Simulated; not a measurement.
# Cd2Hg2O4, r2SCAN: a self-consistent calculation at fixed positions

Program: an electronic-structure code (development build), plane waves with its own PAW datasets. The cell is disordered. It was generated, and needn't be a real material.

## Input

Lengths are in Å, energies in eV and positions fractional. Keys for the starting density, mixing and convergence are left out.

```yaml
crystal:
  lattice:
    - [5.479164, 0.014094, 0.613754]
    - [0.111373, 5.404095, 0.107218]
    - [-0.025733, -1.414521, 4.275344]
  atoms:
    - { symbol: Cd, position: [0.566719, 0.874895, 0.679912] }
    - { symbol: Cd, position: [0.240903, 0.69724, 0.152815] }
    - { symbol: Hg, position: [0.966521, 0.483152, 0.6055] }
    - { symbol: Hg, position: [0.049981, 0.055194, 0.837823] }
    - { symbol: O, position: [0.469045, 0.347045, 0.289729] }
    - { symbol: O, position: [0.77786, 0.098262, 0.324176] }
    - { symbol: O, position: [0.458709, 0.335807, 0.72036] }
    - { symbol: O, position: [0.76339, 0.488512, 0.140499] }
kpoints:
  mp_grid: { grid: [4, 4, 4], shift: [0.5, 0.0, 0.5] }
magnetization:
  spin_polarized: false
scf:
  occupations: { method: fermi_dirac, width: 0.1272 }
  lower_state_search: "off"
hamiltonian:
  pseudopotentials: { kind: paw }
  xc: r2scan
basis:
  ecutwfc: 500
```

## Result

- Free energy: -46452.3408 eV per cell, -5806.5426 eV per atom (its zero depends on the PAW datasets)
- Energy extrapolated to zero smearing: -46452.2489 eV per cell
- Valence electrons: 104
- k-points at the start of the run: 32
- Spin: not polarised

Electrons near each atom are the smooth valence density's integral over a sphere (radii in Å: Cd 1.40, Hg 1.40, O 0.95). The spheres may overlap, only waves up to 11 Å⁻¹ are summed, and the values aren't ionic charges.

| Atom | Electrons |
|---|---|
| Cd 1 | 18.50 |
| Cd 2 | 18.55 |
| Hg 3 | 18.50 |
| Hg 4 | 18.50 |
| O 5 | 5.26 |
| O 6 | 5.39 |
| O 7 | 5.33 |
| O 8 | 5.35 |

Long-wave Fourier components of the smooth valence density, as its integral over the cell times exp(-iG·r), in electrons:

| h k l | d, Å | Re | Im |
|---|---|---|---|
| 1 0 0 | 5.477 | 8.77 | -3.48 |
| 0 1 0 | 5.157 | -1.23 | 8.15 |
| 0 0 1 | 4.276 | -3.01 | 15.7 |
| 0 1 -1 | 3.918 | 2.81 | -12.0 |
| 1 1 0 | 3.867 | 4.39 | -5.41 |
| 1 -1 0 | 3.651 | -15.6 | 9.80 |
| 1 0 1 | 3.569 | -2.97 | -8.40 |
| 1 -1 1 | 3.279 | 2.93 | 6.52 |
| 1 0 -1 | 3.201 | 10.9 | -18.6 |
| 1 1 -1 | 3.101 | 8.52 | 22.1 |
| 0 1 1 | 2.893 | 9.58 | 18.9 |
| 2 0 0 | 2.739 | 15.0 | -7.13 |
| 1 1 1 | 2.680 | 37.7 | -23.6 |
| 0 2 0 | 2.578 | 11.5 | 3.76 |

This state isn't known to be the ground state.
